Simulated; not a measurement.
# Zr4Ge6B4, PBE: a self-consistent calculation at fixed positions

Program: an electronic-structure code (development build), plane waves with its own PAW datasets. The cell is a known structure type with other elements put in, at an estimated volume. It was generated, and needn't be a real material.

## Input

Lengths are in Å, energies in eV and positions fractional. Keys for the starting density, mixing and convergence are left out.

```yaml
crystal:
  lattice:
    - [4.049568, 0.0, 0.0]
    - [2.024784, -8.490856, 0.0]
    - [0.0, 0.0, -6.263241]
  atoms:
    - { symbol: Zr, position: [0.44819, 0.10362, 0.75] }
    - { symbol: Zr, position: [0.55181, 0.89638, 0.25] }
    - { symbol: Zr, position: [0.65983, 0.68034, 0.75] }
    - { symbol: Zr, position: [0.34017, 0.31966, 0.25] }
    - { symbol: Ge, position: [0.06051, 0.87898, 0.93006] }
    - { symbol: Ge, position: [0.93949, 0.12102, 0.43006] }
    - { symbol: Ge, position: [0.93949, 0.12102, 0.06994] }
    - { symbol: Ge, position: [0.06051, 0.87898, 0.56994] }
    - { symbol: Ge, position: [0.28014, 0.43972, 0.75] }
    - { symbol: Ge, position: [0.71986, 0.56028, 0.25] }
    - { symbol: B, position: [0.1898, 0.6204, 0.44] }
    - { symbol: B, position: [0.8102, 0.3796, 0.94] }
    - { symbol: B, position: [0.8102, 0.3796, 0.56] }
    - { symbol: B, position: [0.1898, 0.6204, 0.06] }
kpoints:
  mp_grid: { grid: [5, 2, 3], shift: [0.0, 0.0, 0.5] }
magnetization:
  spin_polarized: false
scf:
  occupations: { method: fermi_dirac }
  lower_state_search: "off"
hamiltonian:
  pseudopotentials: { kind: paw }
  xc: pbe
basis:
  ecutwfc: 420
```

## Result

- Free energy: -43123.9008 eV per cell, -3080.2786 eV per atom (its zero depends on the PAW datasets)
- Energy extrapolated to zero smearing: -43123.7888 eV per cell
- Valence electrons: 144
- k-points at the start of the run: 12
- Spin: not polarised

Electrons near each atom are the smooth valence density's integral over a sphere (radii in Å: Zr 1.40, Ge 1.40, B 1.15). The spheres may overlap, only waves up to 11 Å⁻¹ are summed, and the values aren't ionic charges.

| Atom | Electrons |
|---|---|
| Zr 1 | 10.00 |
| Zr 2 | 10.00 |
| Zr 3 | 9.98 |
| Zr 4 | 9.98 |
| Ge 5 | 13.53 |
| Ge 6 | 13.53 |
| Ge 7 | 13.53 |
| Ge 8 | 13.53 |
| Ge 9 | 13.08 |
| Ge 10 | 13.08 |
| B 11 | 2.49 |
| B 12 | 2.49 |
| B 13 | 2.49 |
| B 14 | 2.49 |

Long-wave Fourier components of the smooth valence density, as its integral over the cell times exp(-iG·r), in electrons:

| h k l | d, Å | Re | Im |
|---|---|---|---|
| 0 1 0 | 8.491 | 13.9 | 0.00 |
| 0 1 1 | 5.040 | -8.35 | 0.00 |
| 0 1 -1 | 5.040 | 8.35 | 0.00 |
| 0 2 0 | 4.245 | 13.2 | 0.00 |
| 1 0 0 | 3.939 | 16.8 | 0.00 |
| 1 1 0 | 3.939 | 16.8 | 0.00 |
| 0 2 1 | 3.514 | -10.6 | 0.00 |
| 0 2 -1 | 3.514 | 10.6 | 0.00 |
| 1 0 1 | 3.334 | 17.5 | 0.00 |
| 1 0 -1 | 3.334 | -17.5 | 0.00 |
| 1 1 1 | 3.334 | -17.5 | 0.00 |
| 1 1 -1 | 3.334 | 17.5 | 0.00 |
| 1 2 0 | 3.293 | 28.0 | 0.00 |
| 1 -1 0 | 3.293 | 28.0 | 0.00 |

This state isn't known to be the ground state.
